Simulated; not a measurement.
# Pr3InN, PBE +U: a self-consistent calculation at fixed positions

Program: an electronic-structure code (development build), plane waves with its own PAW datasets. The cell matches entry 1533890 of the Crystallography Open Database, at 0.992 times its volume per atom.

## Input

Lengths are in Å, energies in eV and positions fractional. Keys for the starting density, mixing and convergence are left out.

```yaml
crystal:
  lattice:
    - [4.99676933, 0.0, 0.0]
    - [0.0, 4.99676933, 0.0]
    - [0.0, 0.0, 4.99676933]
  atoms:
    - { symbol: Pr, position: [0.5, 0.5, 0.0] }
    - { symbol: Pr, position: [0.0, 0.5, 0.5] }
    - { symbol: Pr, position: [0.5, 0.0, 0.5] }
    - { symbol: In, position: [0.0, 0.0, 0.0] }
    - { symbol: "N", position: [0.5, 0.5, 0.5] }
kpoints:
  mp_grid: { grid: [4, 4, 4], shift: [0.5, 0.5, 0.5] }
magnetization:
  spin_polarized: true
scf:
  occupations: { method: gaussian, width: 0.0224 }
hamiltonian:
  pseudopotentials: { kind: paw }
  xc: pbe
  hubbard:
    projectors: all-electron-ortho-atomic
    sites: [{ species: Pr, l: f, u_eff: 6.74 }]
basis:
  ecutwfc: 420
```

## Result

- Free energy: -26787.6506 eV per cell, -5357.5301 eV per atom (its zero depends on the PAW datasets)
- Energy extrapolated to zero smearing: -26787.6505 eV per cell
- Valence electrons: 57
- k-points at the start of the run: 32 (the crystal's symmetry wasn't imposed)
- Spin: collinear
- Total spin moment of the cell: about 6.2 μB

Electrons near each atom are the smooth valence density's integral over a sphere (radii in Å: Pr 1.40, In 1.40, N 1.02). The spheres may overlap, only waves up to 11 Å⁻¹ are summed, and the values aren't ionic charges. The spin moments are the program's own, from other spheres that don't overlap.

| Atom | Electrons | Spin moment, μB |
|---|---|---|
| Pr 1 | 10.45 | 1.96 |
| Pr 2 | 10.46 | 1.94 |
| Pr 3 | 10.46 | 1.94 |
| In 4 | 11.51 | -0.05 |
| N 5 | 4.84 | -0.06 |

Long-wave Fourier components of the smooth valence density, as its integral over the cell times exp(-iG·r), in electrons:

| h k l | d, Å | Re | Im |
|---|---|---|---|
| 0 0 1 | 4.997 | -3.18 | 0.00 |
| 0 1 0 | 4.997 | -3.15 | 0.00 |
| 1 0 0 | 4.997 | -3.15 | 0.00 |
| 0 1 1 | 3.533 | 5.74 | 0.00 |
| 0 1 -1 | 3.533 | 5.74 | 0.00 |
| 1 0 1 | 3.533 | 5.75 | 0.00 |
| 1 0 -1 | 3.533 | 5.75 | 0.00 |
| 1 1 0 | 3.533 | 5.76 | 0.00 |
| 1 -1 0 | 3.533 | 5.76 | 0.00 |
| 1 1 1 | 2.885 | 19.6 | 0.00 |
| 1 1 -1 | 2.885 | 19.6 | 0.00 |
| 1 -1 1 | 2.885 | 19.6 | 0.00 |
| 1 -1 -1 | 2.885 | 19.6 | 0.00 |
| 0 0 2 | 2.498 | 21.6 | 0.00 |

This state isn't known to be the ground state. An open f shell has many self-consistent states, and a run often ends in a higher one.
